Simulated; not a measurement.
# W, r2SCAN: a self-consistent calculation at fixed positions

Program: an electronic-structure code (development build), plane waves with its own PAW datasets. The cell matches entry 9006512 of the Crystallography Open Database, at 0.992 times its volume per atom.

## Input

Lengths are in Å, energies in eV and positions fractional. Keys for the starting density, mixing and convergence are left out.

```yaml
crystal:
  lattice:
    - [-1.61087351, 1.61087351, 1.61087351]
    - [1.61087351, -1.61087351, 1.61087351]
    - [1.61087351, 1.61087351, -1.61087351]
  atoms:
    - { symbol: W, position: [0.0, 0.0, 0.0] }
kpoints:
  mp_grid: { grid: [8, 8, 8], shift: [0.0, 0.0, 0.0] }
magnetization:
  spin_polarized: false
scf:
  occupations: { method: fermi_dirac }
  lower_state_search: "off"
hamiltonian:
  pseudopotentials: { kind: paw }
  xc: r2scan
basis:
  ecutwfc: 500
```

## Result

- Free energy: -10397.2683 eV per cell, -10397.2683 eV per atom (its zero depends on the PAW datasets)
- Energy extrapolated to zero smearing: -10397.2654 eV per cell
- Valence electrons: 14
- k-points at the start of the run: 29
- Spin: not polarised

Electrons near each atom are the smooth valence density's integral over a sphere (radii in Å: W 1.40). The spheres may overlap, only waves up to 11 Å⁻¹ are summed, and the values aren't ionic charges.

| Atom | Electrons |
|---|---|
| W 1 | 12.52 |

Long-wave Fourier components of the smooth valence density, as its integral over the cell times exp(-iG·r), in electrons:

| h k l | d, Å | Re | Im |
|---|---|---|---|
| 0 0 1 | 2.278 | 4.92 | 0.00 |
| 0 1 0 | 2.278 | 4.92 | 0.00 |
| 0 1 -1 | 2.278 | 4.92 | 0.00 |
| 1 0 0 | 2.278 | 4.92 | 0.00 |
| 1 0 -1 | 2.278 | 4.92 | 0.00 |
| 1 -1 0 | 2.278 | 4.92 | 0.00 |
| 1 1 -1 | 1.611 | 2.25 | 0.00 |
| 1 -1 1 | 1.611 | 2.25 | 0.00 |
| 1 -1 -1 | 1.611 | 2.25 | 0.00 |
| 2 0 -1 | 1.315 | 1.11 | 0.00 |
| 2 -1 0 | 1.315 | 1.11 | 0.00 |
| 0 1 1 | 1.315 | 1.11 | 0.00 |
| 0 1 -2 | 1.315 | 1.11 | 0.00 |
| 0 2 -1 | 1.315 | 1.11 | 0.00 |

This state isn't known to be the ground state.
